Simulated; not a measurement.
# KGe3Ga2S8, r2SCAN: a self-consistent calculation at fixed positions

Program: an electronic-structure code (development build), plane waves with its own PAW datasets. The cell is a known structure type with other elements put in, at an estimated volume. It was generated, and needn't be a real material.

## Input

Lengths are in Å, energies in eV and positions fractional. Keys for the starting density, mixing and convergence are left out.

```yaml
crystal:
  lattice:
    - [3.718888, 6.441303, 0.0]
    - [-3.718888, 6.441303, 0.0]
    - [0.0, 0.0, 5.989661]
  atoms:
    - { symbol: K, position: [0.0, 0.0, 0.5] }
    - { symbol: Ge, position: [0.5, 0.5, 0.0] }
    - { symbol: Ge, position: [0.0, 0.5, 0.0] }
    - { symbol: Ge, position: [0.5, 0.0, 0.0] }
    - { symbol: Ga, position: [0.66667, 0.66666, 0.5976] }
    - { symbol: Ga, position: [0.33333, 0.33334, 0.4024] }
    - { symbol: S, position: [0.66667, 0.66666, 0.2346] }
    - { symbol: S, position: [0.33333, 0.33334, 0.7654] }
    - { symbol: S, position: [0.82064, 0.35872, 0.7614] }
    - { symbol: S, position: [0.82064, 0.82064, 0.7614] }
    - { symbol: S, position: [0.35872, 0.82064, 0.7614] }
    - { symbol: S, position: [0.17936, 0.64128, 0.2386] }
    - { symbol: S, position: [0.64128, 0.17936, 0.2386] }
    - { symbol: S, position: [0.17936, 0.17936, 0.2386] }
kpoints:
  mp_grid: { grid: [3, 3, 3], shift: [0.0, 0.0, 0.5] }
magnetization:
  spin_polarized: false
scf:
  occupations: { method: fermi_dirac }
  lower_state_search: "off"
hamiltonian:
  pseudopotentials: { kind: paw }
  xc: r2scan
basis:
  ecutwfc: 500
```

## Result

- Free energy: -29284.4838 eV per cell, -2091.7488 eV per atom (its zero depends on the PAW datasets)
- Energy extrapolated to zero smearing: -29284.3622 eV per cell
- Valence electrons: 125
- k-points at the start of the run: 7
- Spin: not polarised

Electrons near each atom are the smooth valence density's integral over a sphere (radii in Å: K 1.40, Ge 1.40, Ga 1.40, S 1.32). The spheres may overlap, only waves up to 11 Å⁻¹ are summed, and the values aren't ionic charges.

| Atom | Electrons |
|---|---|
| K 1 | 8.04 |
| Ge 2 | 12.82 |
| Ge 3 | 12.82 |
| Ge 4 | 12.82 |
| Ga 5 | 12.68 |
| Ga 6 | 12.68 |
| S 7 | 5.46 |
| S 8 | 5.46 |
| S 9 | 5.44 |
| S 10 | 5.44 |
| S 11 | 5.44 |
| S 12 | 5.44 |
| S 13 | 5.44 |
| S 14 | 5.44 |

Long-wave Fourier components of the smooth valence density, as its integral over the cell times exp(-iG·r), in electrons:

| h k l | d, Å | Re | Im |
|---|---|---|---|
| 1 0 0 | 6.441 | -19.3 | 0.00 |
| 1 1 0 | 6.441 | -19.3 | 0.00 |
| 0 1 0 | 6.441 | -19.3 | 0.00 |
| 0 0 1 | 5.990 | 13.8 | 0.00 |
| 1 0 1 | 4.386 | -21.6 | 0.00 |
| 1 0 -1 | 4.386 | 2.47 | 0.00 |
| 0 1 1 | 4.386 | -21.6 | 0.00 |
| 0 1 -1 | 4.386 | 2.47 | 0.00 |
| 1 1 1 | 4.386 | 2.47 | 0.00 |
| 1 1 -1 | 4.386 | -21.6 | 0.00 |
| 2 1 0 | 3.719 | 15.7 | 0.00 |
| 1 -1 0 | 3.719 | 15.7 | 0.00 |
| 1 2 0 | 3.719 | 15.7 | 0.00 |
| 2 0 0 | 3.221 | 14.2 | 0.00 |

This state isn't known to be the ground state.
